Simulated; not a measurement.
# Ba2WO6Fe, PBE: a self-consistent calculation at fixed positions

Program: an electronic-structure code (development build), plane waves with its own PAW datasets. The cell is strained, with displaced atoms. It was generated, and needn't be a real material.

## Input

Lengths are in Å, energies in eV and positions fractional. Keys for the starting density, mixing and convergence are left out.

```yaml
crystal:
  lattice:
    - [0.020752, 4.092209, 4.01609]
    - [4.136903, 0.00821, 4.028631]
    - [4.145697, 4.113545, -0.000584]
  atoms:
    - { symbol: Ba, position: [0.220369, 0.257386, 0.265342] }
    - { symbol: Ba, position: [0.758374, 0.759822, 0.746947] }
    - { symbol: W, position: [0.998152, 0.982598, 0.02341] }
    - { symbol: O, position: [0.783724, 0.233083, 0.216549] }
    - { symbol: O, position: [0.21881, 0.776682, 0.234053] }
    - { symbol: O, position: [0.236012, 0.77666, 0.767188] }
    - { symbol: O, position: [0.764677, 0.234017, 0.752616] }
    - { symbol: O, position: [0.239287, 0.2327, 0.769743] }
    - { symbol: O, position: [0.758688, 0.757137, 0.237014] }
    - { symbol: Fe, position: [0.481779, 0.504583, 0.513798] }
kpoints:
  mp_grid: { grid: [4, 4, 4], shift: [0.0, 0.0, 0.0] }
magnetization:
  spin_polarized: false
scf:
  occupations: { method: gaussian, width: 0.0121 }
  lower_state_search: "off"
hamiltonian:
  pseudopotentials: { kind: paw }
  xc: pbe
basis:
  ecutwfc: 420
```

## Result

- Free energy: -30175.7189 eV per cell, -3017.5719 eV per atom (its zero depends on the PAW datasets)
- Energy extrapolated to zero smearing: -30175.7189 eV per cell
- Valence electrons: 86
- k-points at the start of the run: 36
- Spin: not polarised

Electrons near each atom are the smooth valence density's integral over a sphere (radii in Å: Ba 1.40, W 1.40, O 0.95, Fe 1.40). The spheres may overlap, only waves up to 11 Å⁻¹ are summed, and the values aren't ionic charges.

| Atom | Electrons |
|---|---|
| Ba 1 | 7.40 |
| Ba 2 | 7.40 |
| W 3 | 13.90 |
| O 4 | 5.76 |
| O 5 | 5.83 |
| O 6 | 5.72 |
| O 7 | 5.66 |
| O 8 | 5.70 |
| O 9 | 5.75 |
| Fe 10 | 15.42 |

Long-wave Fourier components of the smooth valence density, as its integral over the cell times exp(-iG·r), in electrons:

| h k l | d, Å | Re | Im |
|---|---|---|---|
| 0 0 1 | 4.727 | -0.72 | -0.05 |
| 1 1 1 | 4.726 | -1.58 | -0.18 |
| 0 1 0 | 4.714 | 0.38 | 1.31 |
| 1 0 0 | 4.694 | 1.96 | -1.33 |
| 0 1 1 | 4.131 | 22.5 | -0.87 |
| 1 0 1 | 4.099 | 22.2 | -2.45 |
| 1 1 0 | 4.023 | 22.0 | 0.93 |
| 1 1 2 | 2.920 | 16.1 | -3.64 |
| 1 -1 0 | 2.899 | 16.1 | 1.01 |
| 1 2 1 | 2.886 | 15.9 | 0.14 |
| 1 0 -1 | 2.878 | 15.6 | 4.77 |
| 0 1 -1 | 2.876 | 15.5 | 1.77 |
| 2 1 1 | 2.866 | 15.4 | -0.67 |
| 1 2 2 | 2.489 | -7.69 | 0.85 |

This state isn't known to be the ground state.
